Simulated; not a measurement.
# Ba2MnTeO6, PBE: a self-consistent calculation at fixed positions

Program: an electronic-structure code (development build), plane waves with its own PAW datasets. The cell is a slab in vacuum. It was generated, and needn't be a real material.

## Input

Lengths are in Å, energies in eV and positions fractional. Keys for the starting density, mixing and convergence are left out.

```yaml
crystal:
  lattice:
    - [5.630811, 0.0, 0.0]
    - [-2.544372, -4.860841, 0.0]
    - [0.0, 0.0, 14.535796]
  atoms:
    - { symbol: Ba, position: [0.519699, 0.46263, 0.283602] }
    - { symbol: Ba, position: [0.870749, 0.120848, 0.125012] }
    - { symbol: Mn, position: [0.193644, 0.795469, 0.211149] }
    - { symbol: Te, position: [0.529316, 0.439713, 0.038727] }
    - { symbol: O, position: [0.985534, 0.968065, 0.295232] }
    - { symbol: O, position: [0.372734, 0.156639, 0.106901] }
    - { symbol: O, position: [0.384551, 0.613317, 0.114675] }
    - { symbol: O, position: [0.011277, 0.43481, 0.289412] }
    - { symbol: O, position: [0.537192, 0.95483, 0.293758] }
    - { symbol: O, position: [0.832377, 0.620909, 0.107194] }
kpoints:
  mp_grid: { grid: [4, 4, 1], shift: [0.5, 0.0, 0.0] }
magnetization:
  spin_polarized: false
scf:
  occupations: { method: fermi_dirac }
  lower_state_search: "off"
hamiltonian:
  pseudopotentials: { kind: paw }
  xc: pbe
basis:
  ecutwfc: 420
```

## Result

- Free energy: -26179.1488 eV per cell, -2617.9149 eV per atom (its zero depends on the PAW datasets)
- Energy extrapolated to zero smearing: -26178.9714 eV per cell
- Valence electrons: 87
- k-points at the start of the run: 8
- Spin: not polarised

Electrons near each atom are the smooth valence density's integral over a sphere (radii in Å: Ba 1.40, Mn 1.40, Te 1.40, O 0.95). The spheres may overlap, only waves up to 11 Å⁻¹ are summed, and the values aren't ionic charges.

| Atom | Electrons |
|---|---|
| Ba 1 | 7.38 |
| Ba 2 | 7.41 |
| Mn 3 | 14.20 |
| Te 4 | 15.48 |
| O 5 | 5.38 |
| O 6 | 5.89 |
| O 7 | 5.73 |
| O 8 | 5.41 |
| O 9 | 5.42 |
| O 10 | 5.77 |

Long-wave Fourier components of the smooth valence density, as the integral over the cell of the density times exp(-iG·r), in electrons:

| h k l | d, Å | Re | Im |
|---|---|---|---|
| 0 0 1 | 14.536 | 32.1 | -62.6 |
| 0 0 2 | 7.268 | -18.7 | -25.9 |
| 1 0 0 | 4.989 | -9.40 | -5.68 |
| 0 1 0 | 4.861 | -8.99 | 5.09 |
| 0 0 3 | 4.845 | 4.27 | -1.34 |
| 1 -1 0 | 4.753 | 4.99 | -10.6 |
| 1 0 1 | 4.718 | -19.4 | -0.58 |
| 1 0 -1 | 4.718 | -4.34 | 0.30 |
| 0 1 1 | 4.610 | -2.94 | -2.33 |
| 0 1 -1 | 4.610 | -19.9 | -2.11 |
| 1 -1 1 | 4.518 | 4.65 | -4.97 |
| 1 -1 -1 | 4.518 | 14.8 | -12.7 |
| 1 0 2 | 4.113 | -18.1 | 14.7 |
| 1 0 -2 | 4.113 | -10.2 | 4.74 |

This state isn't known to be the ground state. Spin polarisation was switched off, and a magnetic state may lie much lower.
